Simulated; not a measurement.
# Ga8Zr4, r2SCAN: a self-consistent calculation at fixed positions

Program: an electronic-structure code (development build), plane waves with its own PAW datasets. The cell is a slab in vacuum. It was generated, and needn't be a real material.

## Input

Lengths are in Å, energies in eV and positions fractional. Keys for the starting density, mixing and convergence are left out.

```yaml
crystal:
  lattice:
    - [6.786132, 0.0, 0.0]
    - [-1.157322, -3.911221, 0.0]
    - [0.0, 0.0, 23.36414214]
  atoms:
    - { symbol: Ga, position: [0.019449, 0.03613, 0.45481114] }
    - { symbol: Ga, position: [0.037588, 0.070573, 0.63429437] }
    - { symbol: Ga, position: [0.364927, 0.196779, 0.36667077] }
    - { symbol: Ga, position: [0.3918, 0.2349, 0.5455329] }
    - { symbol: Ga, position: [0.646562, 0.822641, 0.36380535] }
    - { symbol: Ga, position: [0.68418, 0.861814, 0.54327672] }
    - { symbol: Ga, position: [0.011677, 0.485171, 0.36765056] }
    - { symbol: Ga, position: [0.024798, 0.545144, 0.54265353] }
    - { symbol: Zr, position: [0.7235, 0.383321, 0.46055662] }
    - { symbol: Zr, position: [0.74513, 0.439338, 0.63420924] }
    - { symbol: Zr, position: [0.30914, 0.667504, 0.45885664] }
    - { symbol: Zr, position: [0.335514, 0.728525, 0.63619465] }
kpoints:
  mp_grid: { grid: [3, 5, 1], shift: [0.0, 0.0, 0.0] }
magnetization:
  spin_polarized: false
scf:
  occupations: { method: gaussian, width: 0.0298 }
  lower_state_search: "off"
hamiltonian:
  pseudopotentials: { kind: paw }
  xc: r2scan
efield:
  axis: 3
  dipole_correction: true
  amplitude: 0.208
basis:
  ecutwfc: 500
```

## Result

- Free energy: -47102.5485 eV per cell, -3925.2124 eV per atom (its zero depends on the PAW datasets)
- Energy extrapolated to zero smearing: -47102.5454 eV per cell
- Valence electrons: 152
- k-points at the start of the run: 8
- Spin: not polarised

Electrons near each atom are the smooth valence density's integral over a sphere (radii in Å: Ga 1.40, Zr 1.40). The spheres may overlap, only waves up to 11 Å⁻¹ are summed, and the values aren't ionic charges.

| Atom | Electrons |
|---|---|
| Ga 1 | 12.16 |
| Ga 2 | 12.11 |
| Ga 3 | 11.85 |
| Ga 4 | 12.10 |
| Ga 5 | 11.82 |
| Ga 6 | 12.13 |
| Ga 7 | 11.80 |
| Ga 8 | 12.15 |
| Zr 9 | 10.02 |
| Zr 10 | 9.87 |
| Zr 11 | 10.03 |
| Zr 12 | 9.81 |

Long-wave Fourier components of the smooth valence density, as its integral over the cell times exp(-iG·r), in electrons:

| h k l | d, Å | Re | Im |
|---|---|---|---|
| 0 0 1 | 23.364 | -122 | -0.54 |
| 0 0 2 | 11.682 | 54.1 | 0.54 |
| 0 0 3 | 7.788 | 9.05 | 0.98 |
| 1 0 0 | 6.507 | 7.04 | -1.01 |
| 1 0 1 | 6.269 | -5.83 | 4.78 |
| 1 0 -1 | 6.269 | -6.36 | -3.84 |
| 0 0 4 | 5.841 | -33.0 | -4.40 |
| 1 0 2 | 5.685 | 3.98 | -3.16 |
| 1 0 -2 | 5.685 | 3.29 | 4.79 |
| 1 0 3 | 4.994 | -2.51 | -4.21 |
| 1 0 -3 | 4.994 | 1.18 | 0.01 |
| 0 0 5 | 4.673 | 15.8 | 8.33 |
| 1 0 4 | 4.347 | 1.92 | 13.3 |
| 1 0 -4 | 4.347 | -4.71 | -8.01 |

This state isn't known to be the ground state.
